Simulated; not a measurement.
# Sr2MoFeO6, a composed functional: a self-consistent calculation at fixed positions

Program: an electronic-structure code (development build), plane waves with its own PAW datasets. The cell is strained, with displaced atoms. It was generated, and needn't be a real material.

## Input

Lengths are in Å, energies in eV and positions fractional. Keys for the starting density, mixing and convergence are left out.

```yaml
crystal:
  lattice:
    - [0.133479, 5.397481, -0.088685]
    - [5.589537, 0.133479, -0.013284]
    - [2.870933, 2.8284, -3.979283]
  atoms:
    - { symbol: Sr, position: [0.750249, 0.249773, 0.502444] }
    - { symbol: Sr, position: [0.248846, 0.74555, 0.500226] }
    - { symbol: Mo, position: [0.497815, 0.503386, 0.998907] }
    - { symbol: Fe, position: [0.993106, 0.990533, 0.009349] }
    - { symbol: O, position: [0.240974, 0.23801, 0.531201] }
    - { symbol: O, position: [0.768579, 0.769733, 0.462186] }
    - { symbol: O, position: [0.240828, 0.245762, 0.00082] }
    - { symbol: O, position: [0.246398, 0.74318, 0.003291] }
    - { symbol: O, position: [0.757703, 0.753395, 0.988119] }
    - { symbol: O, position: [0.753702, 0.246845, 0.99862] }
kpoints:
  mp_grid: { grid: [4, 4, 5], shift: [0.0, 0.0, 0.0] }
magnetization:
  spin_polarized: false
scf:
  occupations: { method: gaussian, width: 0.0156 }
  lower_state_search: "off"
hamiltonian:
  pseudopotentials: { kind: paw }
  xc: { exchange: r2scan, correlation: pbe }
basis:
  ecutwfc: 500
```

## Result

- Free energy: -19982.4882 eV per cell, -1998.2488 eV per atom (its zero depends on the PAW datasets)
- Energy extrapolated to zero smearing: -19982.4882 eV per cell
- Valence electrons: 86
- k-points at the start of the run: 42
- Spin: not polarised

Electrons near each atom are the smooth valence density's integral over a sphere (radii in Å: Sr 1.40, Mo 1.40, Fe 1.40, O 0.95). The spheres may overlap, only waves up to 11 Å⁻¹ are summed, and the values aren't ionic charges.

| Atom | Electrons |
|---|---|
| Sr 1 | 8.03 |
| Sr 2 | 8.03 |
| Mo 3 | 13.21 |
| Fe 4 | 17.19 |
| O 5 | 5.75 |
| O 6 | 5.79 |
| O 7 | 5.75 |
| O 8 | 5.83 |
| O 9 | 5.77 |
| O 10 | 5.79 |

Long-wave Fourier components of the smooth valence density, as the integral over the cell of the density times exp(-iG·r), in electrons:

| h k l | d, Å | Re | Im |
|---|---|---|---|
| 0 1 1 | 4.559 | 4.60 | 0.12 |
| 0 1 0 | 4.543 | 4.22 | 0.93 |
| 1 0 1 | 4.513 | 4.70 | -0.40 |
| 1 0 0 | 4.379 | 5.05 | 0.42 |
| 1 1 1 | 3.976 | 20.4 | -0.08 |
| 0 0 1 | 3.927 | 20.5 | -0.49 |
| 1 -1 0 | 3.788 | 20.2 | 0.54 |
| 1 1 2 | 2.831 | 18.1 | -0.51 |
| 0 2 1 | 2.792 | 17.6 | -0.49 |
| 1 1 0 | 2.758 | 17.4 | 1.87 |
| 1 -1 1 | 2.754 | 17.5 | -0.18 |
| 1 -1 -1 | 2.699 | 17.1 | 0.78 |
| 2 0 1 | 2.695 | 16.9 | -0.14 |
| 1 2 2 | 2.421 | 4.62 | 0.48 |

This state isn't known to be the ground state. Spin polarisation was switched off, and a magnetic state may lie much lower.
